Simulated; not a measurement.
# F6TiMn, PBE with spin-orbit coupling: a self-consistent calculation at fixed positions

Program: an electronic-structure code (development build), plane waves with its own PAW datasets. The cell is a known structure type with other elements put in, at an estimated volume. It was generated, and needn't be a real material.

## Input

Lengths are in Å, energies in eV and positions fractional. Keys for the starting density, mixing and convergence are left out.

```yaml
crystal:
  lattice:
    - [2.50442, 4.337777, 0.0]
    - [-2.50442, 4.337777, 0.0]
    - [0.0, -2.891851, 4.617574]
  atoms:
    - { symbol: F, position: [0.244, 0.624, 0.775] }
    - { symbol: F, position: [0.907, 0.244, 0.775] }
    - { symbol: F, position: [0.624, 0.907, 0.775] }
    - { symbol: F, position: [0.756, 0.376, 0.225] }
    - { symbol: F, position: [0.093, 0.756, 0.225] }
    - { symbol: F, position: [0.376, 0.093, 0.225] }
    - { symbol: Ti, position: [0.0, 0.0, 0.0], spin: 1, spin_axis: [0.5, 0.86603, 0.0] }
    - { symbol: Mn, position: [0.5, 0.5, 0.5], spin: 4.5, spin_axis: [0.5, 0.86603, 0.0] }
kpoints:
  mp_grid: { grid: [4, 4, 4], shift: [0.0, 0.0, 0.5] }
magnetization:
  noncollinear: true
  spin_orbit: true
scf:
  occupations: { method: fermi_dirac }
hamiltonian:
  pseudopotentials: { kind: paw_fr }
  xc: pbe
basis:
  ecutwfc: 420
```

## Result

- Free energy: -11256.3655 eV per cell, -1407.0457 eV per atom (its zero depends on the PAW datasets)
- Energy extrapolated to zero smearing: -11256.3650 eV per cell
- Valence electrons: 69
- k-points at the start of the run: 32
- Spin: spinor wavefunctions
- Total spin moment of the cell: about (2.5, 4.3, 0.0) μB

Electrons near each atom are the smooth valence density's integral over a sphere (radii in Å: F 0.96, Ti 1.40, Mn 1.40). The spheres may overlap, only waves up to 11 Å⁻¹ are summed, and the values aren't ionic charges. The spin moments are the program's own, under a smooth weight round each atom that overlaps its neighbours', so an atom can show some of a neighbour's spin and they needn't add up to the total.

| Atom | Electrons | Spin moment (x, y, z), μB |
|---|---|---|
| F 1 | 6.74 | 0.08, 0.14, 0.00 |
| F 2 | 6.74 | 0.08, 0.14, 0.00 |
| F 3 | 6.74 | 0.08, 0.14, 0.00 |
| F 4 | 6.74 | 0.08, 0.14, 0.00 |
| F 5 | 6.74 | 0.08, 0.14, 0.00 |
| F 6 | 6.74 | 0.08, 0.14, 0.00 |
| Ti 7 | 12.44 | 0.06, 0.11, 0.00 |
| Mn 8 | 14.12 | 2.12, 3.67, 0.00 |

Long-wave Fourier components of the smooth valence density, as its integral over the cell times exp(-iG·r), in electrons:

| h k l | d, Å | Re | Im |
|---|---|---|---|
| 0 0 1 | 4.618 | 2.76 | 0.00 |
| 0 1 0 | 4.140 | -1.26 | 0.00 |
| 1 0 0 | 4.140 | -1.26 | 0.00 |
| 1 1 -1 | 4.140 | -1.26 | 0.00 |
| 0 1 -1 | 3.676 | 22.7 | 0.00 |
| 1 0 -1 | 3.676 | 22.7 | 0.00 |
| 1 1 0 | 3.676 | 22.7 | 0.00 |
| 0 1 1 | 2.706 | 13.9 | 0.00 |
| 1 0 1 | 2.706 | 13.9 | 0.00 |
| 1 1 -2 | 2.706 | 13.9 | 0.00 |
| 1 -1 0 | 2.504 | 1.12 | 0.00 |
| 1 2 -1 | 2.504 | 1.12 | 0.00 |
| 2 1 -1 | 2.504 | 1.12 | 0.00 |
| 0 1 -2 | 2.335 | -3.74 | 0.00 |

This state isn't known to be the ground state.
